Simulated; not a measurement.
# LaPtGe3, a composed functional: a self-consistent calculation at fixed positions

Program: an electronic-structure code (development build), plane waves with its own PAW datasets. The cell is a known structure type with other elements put in, then strained and with its atoms displaced. It was generated, and needn't be a real material.

## Input

Lengths are in Å, energies in eV and positions fractional. Keys for the starting density, mixing and convergence are left out.

```yaml
crystal:
  lattice:
    - [0.005102, 4.49281, -0.052913]
    - [4.464061, 0.005102, -0.018769]
    - [2.255738, 2.308602, -4.979707]
  atoms:
    - { symbol: La, position: [0.985208, 0.986263, 0.014897] }
    - { symbol: Pt, position: [0.636184, 0.697886, 0.698496] }
    - { symbol: Ge, position: [0.402447, 0.43552, 0.205084] }
    - { symbol: Ge, position: [0.705757, 0.246694, 0.530891] }
    - { symbol: Ge, position: [0.241536, 0.740965, 0.517211] }
kpoints:
  mp_grid: { grid: [3, 3, 2], shift: [0, 0, 0] }
magnetization:
  spin_polarized: false
scf:
  occupations: { method: methfessel_paxton, width: 0.07 }
hamiltonian:
  pseudopotentials: { kind: paw }
  xc: { preset: r2scan0, exx: 0.339 }
basis:
  ecutwfc: 500
```

## Result

The hybrid ran on the mesh above. Its free energy and density were then corrected to a 5×5×4 mesh, by adding the change that an r2SCAN run showed between the two meshes.

- Free energy: -31705.2747 eV per cell, -6341.0549 eV per atom (its zero depends on the PAW datasets)
- Valence electrons: 71
- k-points at the start of the run: 10
- Spin: not polarised

Electrons near each atom are the smooth valence density's integral over a sphere (radii in Å: La 1.40, Pt 1.40, Ge 1.40). The spheres may overlap, only waves up to 11 Å⁻¹ are summed, and the values aren't ionic charges.

| Atom | Electrons |
|---|---|
| La 1 | 8.11 |
| Pt 2 | 17.45 |
| Ge 3 | 13.05 |
| Ge 4 | 13.30 |
| Ge 5 | 13.19 |

Long-wave Fourier components of the smooth valence density, as its integral over the cell times exp(-iG·r), in electrons:

| h k l | d, Å | Re | Im |
|---|---|---|---|
| 0 0 1 | 4.943 | -17.9 | 5.43 |
| 1 0 1 | 4.127 | -8.16 | -4.76 |
| 0 1 1 | 4.081 | -10.6 | 0.24 |
| 0 1 0 | 4.056 | -9.15 | 8.99 |
| 1 0 0 | 4.053 | -14.6 | 3.95 |
| 1 1 1 | 3.170 | 5.15 | -5.68 |
| 1 -1 0 | 3.163 | 4.98 | 3.91 |
| 1 1 2 | 2.696 | 20.2 | -1.15 |
| 1 0 2 | 2.688 | 15.7 | 6.15 |
| 1 -1 1 | 2.677 | 19.0 | -1.36 |
| 0 1 2 | 2.662 | 14.3 | 2.22 |
| 1 -1 -1 | 2.651 | 21.3 | 4.53 |
| 1 1 0 | 2.641 | 20.2 | 3.55 |
| 0 1 -1 | 2.640 | 13.1 | -8.42 |

This state isn't known to be the ground state.
